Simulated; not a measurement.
# Sn4Ga2Nb10, a composed functional: a self-consistent calculation at fixed positions

Program: an electronic-structure code (development build), plane waves with its own PAW datasets. The cell is a slab in vacuum. It was generated, and needn't be a real material.

## Input

Lengths are in Å, energies in eV and positions fractional. Keys for the starting density, mixing and convergence are left out.

```yaml
crystal:
  lattice:
    - [5.140075, 0.0, 0.0]
    - [-2.372463, 7.589782, 0.0]
    - [0.0, 0.0, 15.22945]
  atoms:
    - { symbol: Sn, position: [0.022388, 0.856682, 0.356074] }
    - { symbol: Sn, position: [0.335057, 0.489913, 0.180096] }
    - { symbol: Sn, position: [0.718752, 0.17257, 0.356703] }
    - { symbol: Sn, position: [0.839551, 0.485766, 0.025089] }
    - { symbol: Ga, position: [0.859163, 0.989732, 0.107745] }
    - { symbol: Ga, position: [0.375636, 0.986914, 0.111818] }
    - { symbol: Nb, position: [0.626537, 0.512448, 0.361591] }
    - { symbol: Nb, position: [0.11559, 0.506347, 0.353549] }
    - { symbol: Nb, position: [0.238335, 0.282451, 0.038638] }
    - { symbol: Nb, position: [0.546091, 0.857234, 0.458317] }
    - { symbol: Nb, position: [0.973599, 0.71003, 0.176767] }
    - { symbol: Nb, position: [0.148979, 0.140186, 0.252268] }
    - { symbol: Nb, position: [0.568877, 0.859681, 0.258239] }
    - { symbol: Nb, position: [0.458663, 0.719903, 0.041563] }
    - { symbol: Nb, position: [0.17441, 0.15011, 0.45324] }
    - { symbol: Nb, position: [0.763943, 0.304693, 0.18286] }
kpoints:
  mp_grid: { grid: [4, 3, 1], shift: [0.0, 0.5, 0.0] }
magnetization:
  spin_polarized: false
scf:
  occupations: { method: fermi_dirac }
  lower_state_search: "off"
hamiltonian:
  pseudopotentials: { kind: paw }
  xc: { exchange: r2scan, correlation: pbesol }
basis:
  ecutwfc: 500
```

## Result

- Free energy: -77477.6224 eV per cell, -4842.3514 eV per atom (its zero depends on the PAW datasets)
- Energy extrapolated to zero smearing: -77477.3642 eV per cell
- Valence electrons: 212
- k-points at the start of the run: 7
- Spin: not polarised

Electrons near each atom are the smooth valence density's integral over a sphere (radii in Å: Sn 1.40, Ga 1.40, Nb 1.40). The spheres may overlap, only waves up to 11 Å⁻¹ are summed, and the values aren't ionic charges.

| Atom | Electrons |
|---|---|
| Sn 1 | 12.65 |
| Sn 2 | 12.64 |
| Sn 3 | 12.62 |
| Sn 4 | 12.39 |
| Ga 5 | 12.42 |
| Ga 6 | 12.43 |
| Nb 7 | 11.36 |
| Nb 8 | 11.40 |
| Nb 9 | 11.11 |
| Nb 10 | 11.08 |
| Nb 11 | 11.26 |
| Nb 12 | 11.32 |
| Nb 13 | 11.27 |
| Nb 14 | 11.18 |
| Nb 15 | 11.14 |
| Nb 16 | 11.28 |

Long-wave Fourier components of the smooth valence density, as its integral over the cell times exp(-iG·r), in electrons:

| h k l | d, Å | Re | Im |
|---|---|---|---|
| 0 0 1 | 15.229 | 16.4 | -133 |
| 0 0 2 | 7.615 | -0.36 | -5.56 |
| 0 1 0 | 7.590 | 6.89 | -0.02 |
| 0 1 1 | 6.793 | -13.6 | -5.97 |
| 0 1 -1 | 6.793 | -14.1 | 6.53 |
| 0 1 2 | 5.376 | 1.78 | -3.61 |
| 0 1 -2 | 5.376 | -1.73 | 3.78 |
| 0 0 3 | 5.077 | 10.6 | -44.9 |
| 1 0 0 | 4.906 | 2.78 | 0.09 |
| 1 -1 0 | 4.829 | 4.94 | 11.3 |
| 1 0 1 | 4.670 | 1.17 | -7.43 |
| 1 0 -1 | 4.670 | -3.39 | 3.59 |
| 1 -1 1 | 4.603 | 2.30 | -2.32 |
| 1 -1 -1 | 4.603 | -8.63 | 0.61 |

This state isn't known to be the ground state.
